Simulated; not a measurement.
# ClIP, PBE: a self-consistent calculation at fixed positions

Program: an electronic-structure code (development build), plane waves with its own PAW datasets. The cell is a known structure type with other elements put in, then strained and with its atoms displaced. It was generated, and needn't be a real material.

## Input

Lengths are in Å, energies in eV and positions fractional. Keys for the starting density, mixing and convergence are left out.

```yaml
crystal:
  lattice:
    - [3.847866, -0.000314, 0.045222]
    - [-1.924205, 3.375133, -0.062789]
    - [0.071122, -0.072962, 6.50369]
  atoms:
    - { symbol: Cl, position: [0.619586, 0.179562, 0.416318] }
    - { symbol: I, position: [0.332252, 0.67351, 0.712378] }
    - { symbol: P, position: [0.044192, 0.005504, 0.957763] }
kpoints:
  mp_grid: { grid: [5, 5, 3], shift: [0.0, 0.0, 0.5] }
magnetization:
  spin_polarized: false
scf:
  occupations: { method: fermi_dirac }
  lower_state_search: "off"
hamiltonian:
  pseudopotentials: { kind: paw }
  xc: pbe
basis:
  ecutwfc: 420
```

## Result

- Free energy: -9346.2709 eV per cell, -3115.4236 eV per atom (its zero depends on the PAW datasets)
- Energy extrapolated to zero smearing: -9346.2297 eV per cell
- Valence electrons: 29
- k-points at the start of the run: 38
- Spin: not polarised

Electrons near each atom are the smooth valence density's integral over a sphere (radii in Å: Cl 1.28, I 1.40, P 1.39). The spheres may overlap, only waves up to 11 Å⁻¹ are summed, and the values aren't ionic charges.

| Atom | Electrons |
|---|---|
| Cl 1 | 6.15 |
| I 2 | 14.96 |
| P 3 | 4.05 |

Long-wave Fourier components of the smooth valence density, as its integral over the cell times exp(-iG·r), in electrons:

| h k l | d, Å | Re | Im |
|---|---|---|---|
| 0 0 1 | 6.501 | -4.93 | 12.3 |
| 0 1 0 | 3.374 | -1.23 | 5.99 |
| 1 0 0 | 3.342 | -6.31 | -7.30 |
| 1 -1 0 | 3.342 | -7.57 | 7.15 |
| 0 0 2 | 3.251 | -5.93 | -0.34 |
| 0 1 -1 | 3.024 | 11.7 | 5.52 |
| 1 -1 1 | 3.011 | -3.07 | -4.48 |
| 1 0 1 | 2.983 | 14.5 | -3.53 |
| 0 1 1 | 2.967 | -8.70 | -4.14 |
| 1 0 -1 | 2.963 | -4.87 | 2.58 |
| 1 -1 -1 | 2.935 | 14.1 | 1.95 |
| 0 1 -2 | 2.369 | -0.54 | -10.4 |
| 1 -1 2 | 2.367 | 7.27 | -5.99 |
| 1 0 2 | 2.340 | -1.02 | 7.45 |

This state isn't known to be the ground state.
